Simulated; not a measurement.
# Ir4Cl8Cr2, r2SCAN: a self-consistent calculation at fixed positions

Program: an electronic-structure code (development build), plane waves with its own PAW datasets. The cell is a known structure type with other elements put in, at an estimated volume. It was generated, and needn't be a real material.

## Input

Lengths are in Å, energies in eV and positions fractional. Keys for the starting density, mixing and convergence are left out.

```yaml
crystal:
  lattice:
    - [3.81901, 0.0, 0.0]
    - [0.0, 11.232583, 0.0]
    - [-0.290174, 0.0, 6.740577]
  atoms:
    - { symbol: Ir, position: [0.5153, 0.179, 0.4035] }
    - { symbol: Ir, position: [0.4847, 0.679, 0.0965] }
    - { symbol: Ir, position: [0.4847, 0.821, 0.5965] }
    - { symbol: Ir, position: [0.5153, 0.321, 0.9035] }
    - { symbol: Cl, position: [0.0064, 0.1963, 0.121] }
    - { symbol: Cl, position: [0.9936, 0.6963, 0.379] }
    - { symbol: Cl, position: [0.9936, 0.8037, 0.879] }
    - { symbol: Cl, position: [0.0064, 0.3037, 0.621] }
    - { symbol: Cr, position: [0.0, 0.0, 0.0] }
    - { symbol: Cr, position: [0.0, 0.5, 0.5] }
    - { symbol: Cl, position: [0.4433, 0.9528, 0.2479] }
    - { symbol: Cl, position: [0.5567, 0.4528, 0.2521] }
    - { symbol: Cl, position: [0.5567, 0.0472, 0.7521] }
    - { symbol: Cl, position: [0.4433, 0.5472, 0.7479] }
kpoints:
  mp_grid: { grid: [5, 2, 3], shift: [0.5, 0.0, 0.0] }
magnetization:
  spin_polarized: false
scf:
  occupations: { method: fermi_dirac, width: 0.1032 }
  lower_state_search: "off"
hamiltonian:
  pseudopotentials: { kind: paw }
  xc: r2scan
basis:
  ecutwfc: 500
```

## Result

- Free energy: -63217.1683 eV per cell, -4515.5120 eV per atom (its zero depends on the PAW datasets)
- Energy extrapolated to zero smearing: -63216.6888 eV per cell
- Valence electrons: 152
- k-points at the start of the run: 16
- Spin: not polarised

Electrons near each atom are the smooth valence density's integral over a sphere (radii in Å: Ir 1.40, Cl 1.28, Cr 1.40). The spheres may overlap, only waves up to 11 Å⁻¹ are summed, and the values aren't ionic charges.

| Atom | Electrons |
|---|---|
| Ir 1 | 15.51 |
| Ir 2 | 15.51 |
| Ir 3 | 15.51 |
| Ir 4 | 15.51 |
| Cl 5 | 6.22 |
| Cl 6 | 6.22 |
| Cl 7 | 6.22 |
| Cl 8 | 6.22 |
| Cr 9 | 13.15 |
| Cr 10 | 13.15 |
| Cl 11 | 6.21 |
| Cl 12 | 6.21 |
| Cl 13 | 6.21 |
| Cl 14 | 6.21 |

Long-wave Fourier components of the smooth valence density, as its integral over the cell times exp(-iG·r), in electrons:

| h k l | d, Å | Re | Im |
|---|---|---|---|
| 0 1 1 | 5.780 | 9.65 | 0.00 |
| 0 1 -1 | 5.780 | 9.65 | 0.00 |
| 0 2 0 | 5.616 | -10.6 | 0.00 |
| 0 2 1 | 4.315 | -20.4 | 0.00 |
| 0 2 -1 | 4.315 | 20.4 | 0.00 |
| 1 0 0 | 3.816 | -25.6 | 0.00 |
| 1 1 0 | 3.613 | 5.14 | 0.00 |
| 1 -1 0 | 3.613 | -5.14 | 0.00 |
| 0 0 2 | 3.370 | 20.3 | 0.00 |
| 0 3 1 | 3.273 | 44.7 | 0.00 |
| 0 3 -1 | 3.273 | 44.7 | 0.00 |
| 1 1 -1 | 3.240 | 42.3 | 0.00 |
| 1 -1 -1 | 3.240 | 42.3 | 0.00 |
| 0 1 2 | 3.228 | 22.1 | 0.00 |

This state isn't known to be the ground state.
